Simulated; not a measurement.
# Y2, r2SCAN: a self-consistent calculation at fixed positions

Program: an electronic-structure code (development build), plane waves with its own PAW datasets. The cell is disordered. It was generated, and needn't be a real material.

## Input

Lengths are in Å, energies in eV and positions fractional. Keys for the starting density, mixing and convergence are left out.

```yaml
crystal:
  lattice:
    - [3.777645, 0.004116, -0.247092]
    - [-0.358825, 4.88399, 0.217895]
    - [0.375687, 0.532468, 3.968451]
  atoms:
    - { symbol: "Y", position: [0.05311, 0.14827, 0.680595] }
    - { symbol: "Y", position: [0.594709, 0.563274, 0.092823] }
kpoints:
  mp_grid: { grid: [5, 4, 5], shift: [0.5, 0.0, 0.5] }
magnetization:
  spin_polarized: false
scf:
  occupations: { method: cold, width: 0.1202 }
  lower_state_search: "off"
hamiltonian:
  pseudopotentials: { kind: paw }
  xc: r2scan
basis:
  ecutwfc: 500
```

## Result

- Free energy: -7718.7753 eV per cell, -3859.3877 eV per atom (its zero depends on the PAW datasets)
- Energy extrapolated to zero smearing: -7718.7750 eV per cell
- Valence electrons: 22
- k-points at the start of the run: 51
- Spin: not polarised

Electrons near each atom are the smooth valence density's integral over a sphere (radii in Å: Y 1.40). The spheres may overlap, only waves up to 11 Å⁻¹ are summed, and the values aren't ionic charges.

| Atom | Electrons |
|---|---|
| Y 1 | 8.79 |
| Y 2 | 8.79 |

Long-wave Fourier components of the smooth valence density, as its integral over the cell times exp(-iG·r), in electrons:

| h k l | d, Å | Re | Im |
|---|---|---|---|
| 0 1 0 | 4.816 | -2.60 | -3.32 |
| 0 0 1 | 3.960 | 2.76 | 2.38 |
| 1 0 0 | 3.772 | 0.74 | 1.49 |
| 0 1 1 | 3.354 | -0.46 | 9.82 |
| 1 -1 0 | 3.093 | 9.55 | 1.94 |
| 1 1 0 | 2.859 | 4.13 | -8.73 |
| 0 1 -1 | 2.830 | -9.46 | -1.86 |
| 1 0 1 | 2.791 | -2.29 | 9.06 |
| 1 0 -1 | 2.675 | -7.65 | -3.19 |
| 1 -1 -1 | 2.532 | 4.48 | -2.51 |
| 1 1 1 | 2.481 | 2.88 | -1.28 |
| 0 2 0 | 2.408 | 1.65 | -6.69 |
| 1 -1 1 | 2.353 | -0.49 | -0.64 |
| 0 2 1 | 2.235 | 4.22 | -2.99 |

This state isn't known to be the ground state.
